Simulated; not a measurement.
# Tb2Ru2As2O2, a composed functional +U: a self-consistent calculation at fixed positions

Program: an electronic-structure code (development build), plane waves with its own PAW datasets. The cell is a slab in vacuum. It was generated, and needn't be a real material.

## Input

Lengths are in Å, energies in eV and positions fractional. Keys for the starting density, mixing and convergence are left out.

```yaml
crystal:
  lattice:
    - [7.937964, 0.0, 0.0]
    - [0.000519, -3.959142, 0.0]
    - [0.0, 0.0, 14.804734]
  atoms:
    - { symbol: Tb, position: [0.154291, 0.248132, 0.067938], spin: 6.0 }
    - { symbol: Tb, position: [0.886256, 0.741785, 0.201307], spin: 6.0 }
    - { symbol: Ru, position: [0.467974, 0.258466, 0.209136], spin: 2.0 }
    - { symbol: Ru, position: [0.51554, 0.730786, 0.05297], spin: 2.0 }
    - { symbol: As, position: [0.666962, 0.200034, 0.074769] }
    - { symbol: As, position: [0.337483, 0.76088, 0.214176] }
    - { symbol: O, position: [0.025109, 0.237116, 0.204528] }
    - { symbol: O, position: [0.007064, 0.723376, 0.060041] }
kpoints:
  mp_grid: { grid: [3, 5, 1], shift: [0.5, 0.0, 0.0] }
magnetization:
  spin_polarized: true
scf:
  occupations: { method: fermi_dirac, width: 0.0803 }
hamiltonian:
  pseudopotentials: { kind: paw }
  xc: { exchange: r2scan, correlation: pbe }
  hubbard:
    projectors: all-electron-ortho-atomic
    sites: [{ species: Tb, l: f, u_eff: 4.76 }]
basis:
  ecutwfc: 500
```

## Result

- Free energy: -42558.1240 eV per cell, -5319.7655 eV per atom (its zero depends on the PAW datasets)
- Energy extrapolated to zero smearing: -42558.0931 eV per cell
- Valence electrons: 112
- k-points at the start of the run: 8
- Spin: collinear
- Total spin moment of the cell: about 13.2 μB

Electrons near each atom are the smooth valence density's integral over a sphere (radii in Å: Tb 1.40, Ru 1.40, As 1.40, O 0.95). The spheres may overlap, only waves up to 11 Å⁻¹ are summed, and the values aren't ionic charges. The spin moments are the program's own, from other spheres that don't overlap.

| Atom | Electrons | Spin moment, μB |
|---|---|---|
| Tb 1 | 16.65 | 5.92 |
| Tb 2 | 16.64 | 5.94 |
| Ru 3 | 15.34 | -0.15 |
| Ru 4 | 15.11 | 0.69 |
| As 5 | 14.41 | -0.01 |
| As 6 | 14.52 | 0.01 |
| O 7 | 5.71 | -0.04 |
| O 8 | 5.68 | -0.06 |

Long-wave Fourier components of the smooth valence density, as the integral over the cell of the density times exp(-iG·r), in electrons:

| h k l | d, Å | Re | Im |
|---|---|---|---|
| 0 0 1 | 14.805 | 64.8 | -74.4 |
| 1 0 0 | 7.938 | -9.31 | -5.42 |
| 0 0 2 | 7.402 | -8.95 | -63.4 |
| 1 0 1 | 6.996 | -10.2 | 3.96 |
| 1 0 -1 | 6.996 | -0.66 | -5.92 |
| 1 0 2 | 5.414 | -1.85 | 6.61 |
| 1 0 -2 | 5.414 | -0.43 | 1.40 |
| 0 0 3 | 4.935 | -17.7 | -11.1 |
| 1 0 3 | 4.191 | 1.32 | 0.38 |
| 1 0 -3 | 4.191 | -7.78 | 0.21 |
| 2 0 0 | 3.969 | 18.5 | 1.31 |
| 0 1 0 | 3.959 | 1.38 | 0.38 |
| 2 0 1 | 3.834 | 24.2 | -28.4 |
| 2 0 -1 | 3.834 | -5.29 | -2.90 |

This state isn't known to be the ground state. An open f shell has many self-consistent states, and a run often ends in a higher one.
